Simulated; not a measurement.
# C4Tm4, r2SCAN: a self-consistent calculation at fixed positions

Program: an electronic-structure code (development build), plane waves with its own PAW datasets. The cell is a known structure type with other elements put in, at an estimated volume. It was generated, and needn't be a real material.

## Input

Lengths are in Å, energies in eV and positions fractional. Keys for the starting density, mixing and convergence are left out.

```yaml
crystal:
  lattice:
    - [-2.15353254, 2.84888954, 3.20458861]
    - [4.30706508, 0.0, 0.0]
    - [4.30706508, 5.69777908, -6.40917722]
  atoms:
    - { symbol: C, position: [0.1269, 0.0, 0.06345] }
    - { symbol: C, position: [0.1269, 0.0, 0.56345] }
    - { symbol: C, position: [0.8731, 0.0, 0.43655] }
    - { symbol: C, position: [0.8731, 0.0, 0.93655] }
    - { symbol: Tm, position: [0.736, 0.236, 0.132], spin: 2.0 }
    - { symbol: Tm, position: [0.736, 0.236, 0.632], spin: -2.0 }
    - { symbol: Tm, position: [0.264, 0.764, 0.368], spin: 2.0 }
    - { symbol: Tm, position: [0.264, 0.764, 0.868], spin: -2.0 }
kpoints:
  mp_grid: { grid: [4, 5, 2], shift: [0.5, 0.5, 0.0] }
magnetization:
  spin_polarized: true
scf:
  occupations: { method: cold, width: 0.2436 }
hamiltonian:
  pseudopotentials: { kind: paw }
  xc: r2scan
basis:
  ecutwfc: 500
```

## Result

- Free energy: -52698.4616 eV per cell, -6587.3077 eV per atom (its zero depends on the PAW datasets)
- Energy extrapolated to zero smearing: -52698.4321 eV per cell
- Valence electrons: 108
- k-points at the start of the run: 20 (the crystal's symmetry wasn't imposed)
- Spin: collinear
- Total spin moment of the cell: about 0.0 μB

Electrons near each atom are the smooth valence density's integral over a sphere (radii in Å: C 1.06, Tm 1.40). The spheres may overlap, only waves up to 11 Å⁻¹ are summed, and the values aren't ionic charges. The spin moments are the program's own, from other spheres that don't overlap.

| Atom | Electrons | Spin moment, μB |
|---|---|---|
| C 1 | 3.91 | 0.00 |
| C 2 | 3.91 | 0.00 |
| C 3 | 3.91 | 0.00 |
| C 4 | 3.91 | 0.00 |
| Tm 5 | 20.82 | 1.48 |
| Tm 6 | 20.82 | -1.48 |
| Tm 7 | 20.82 | 1.48 |
| Tm 8 | 20.82 | -1.48 |

Long-wave Fourier components of the smooth valence density, as its integral over the cell times exp(-iG·r), in electrons:

| h k l | d, Å | Re | Im |
|---|---|---|---|
| 0 0 2 | 4.258 | 2.10 | 0.00 |
| 1 0 0 | 4.258 | 2.10 | 0.00 |
| 0 1 0 | 3.575 | 17.2 | 0.00 |
| 1 -1 -2 | 3.575 | 17.2 | 0.00 |
| 0 1 2 | 3.436 | -60.0 | 0.00 |
| 1 -1 0 | 3.436 | -60.0 | 0.00 |
| 1 0 -2 | 3.205 | -54.1 | 0.00 |
| 0 1 -1 | 2.931 | -0.03 | 0.00 |
| 1 -1 -3 | 2.931 | 0.02 | 0.00 |
| 1 0 2 | 2.849 | 59.8 | 0.00 |
| 0 1 -2 | 2.344 | 57.3 | 0.00 |
| 1 1 0 | 2.344 | 57.3 | 0.00 |
| 1 -1 -4 | 2.344 | 57.3 | 0.00 |
| 2 -1 -2 | 2.344 | 57.3 | 0.00 |

A later search on this cell and these settings reached a state 1.2 meV per atom lower, so the state above isn't the ground state. An open f shell has many self-consistent states, and a run often ends in a higher one.
